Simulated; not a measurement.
# Na2Fe2Cl6, a composed functional: a self-consistent calculation at fixed positions

Program: an electronic-structure code (development build), plane waves with its own PAW datasets. The cell is a known structure type with other elements put in, then strained and with its atoms displaced. It was generated, and needn't be a real material.

## Input

Lengths are in Å, energies in eV and positions fractional. Keys for the starting density, mixing and convergence are left out.

```yaml
crystal:
  lattice:
    - [3.894673, 0.065142, -0.008547]
    - [1.841366, -6.186518, -0.162463]
    - [0.020317, -0.231155, -9.02093]
  atoms:
    - { symbol: Na, position: [0.738683, 0.500691, 0.762135] }
    - { symbol: Na, position: [0.244993, 0.491847, 0.261698] }
    - { symbol: Fe, position: [0.992054, 0.011393, 0.012775] }
    - { symbol: Fe, position: [0.964473, 0.017821, 0.49666] }
    - { symbol: Cl, position: [0.087887, 0.795717, 0.735297] }
    - { symbol: Cl, position: [0.90112, 0.166854, 0.250891] }
    - { symbol: Cl, position: [0.603003, 0.762741, 0.062904] }
    - { symbol: Cl, position: [0.379839, 0.250152, 0.56182] }
    - { symbol: Cl, position: [0.363937, 0.260875, 0.940448] }
    - { symbol: Cl, position: [0.626199, 0.752262, 0.450977] }
kpoints:
  mp_grid: { grid: [5, 3, 2], shift: [0.0, 0.0, 0.5] }
magnetization:
  spin_polarized: false
scf:
  occupations: { method: fermi_dirac }
  lower_state_search: "off"
hamiltonian:
  pseudopotentials: { kind: paw }
  xc: { exchange: { rpw86: 0.3, b88: 0.7 }, correlation: lda }
basis:
  ecutwfc: 420
```

## Result

- Free energy: -18685.6109 eV per cell, -1868.5611 eV per atom (its zero depends on the PAW datasets)
- Energy extrapolated to zero smearing: -18685.5600 eV per cell
- Valence electrons: 92
- k-points at the start of the run: 15
- Spin: not polarised

Electrons near each atom are the smooth valence density's integral over a sphere (radii in Å: Na 1.40, Fe 1.40, Cl 1.28). The spheres may overlap, only waves up to 11 Å⁻¹ are summed, and the values aren't ionic charges.

| Atom | Electrons |
|---|---|
| Na 1 | 8.23 |
| Na 2 | 8.16 |
| Fe 3 | 15.12 |
| Fe 4 | 15.21 |
| Cl 5 | 6.24 |
| Cl 6 | 6.29 |
| Cl 7 | 6.23 |
| Cl 8 | 6.23 |
| Cl 9 | 6.24 |
| Cl 10 | 6.22 |

Long-wave Fourier components of the smooth valence density, as its integral over the cell times exp(-iG·r), in electrons:

| h k l | d, Å | Re | Im |
|---|---|---|---|
| 0 0 1 | 9.012 | -0.84 | -1.16 |
| 0 1 0 | 6.210 | 17.6 | -2.41 |
| 0 1 1 | 5.240 | -3.02 | -3.09 |
| 0 1 -1 | 4.996 | 2.60 | 2.86 |
| 0 0 2 | 4.506 | 16.8 | -1.02 |
| 1 0 0 | 3.751 | 18.9 | 3.11 |
| 0 1 2 | 3.739 | 36.8 | -6.30 |
| 1 1 0 | 3.679 | 19.7 | 2.24 |
| 0 1 -2 | 3.562 | 33.7 | 2.19 |
| 1 0 -1 | 3.475 | 4.78 | 0.08 |
| 1 0 1 | 3.451 | -5.16 | -3.47 |
| 1 1 1 | 3.431 | 5.02 | -4.19 |
| 1 1 -1 | 3.382 | -5.06 | -2.05 |
| 0 2 0 | 3.105 | 16.4 | -3.60 |

This state isn't known to be the ground state.
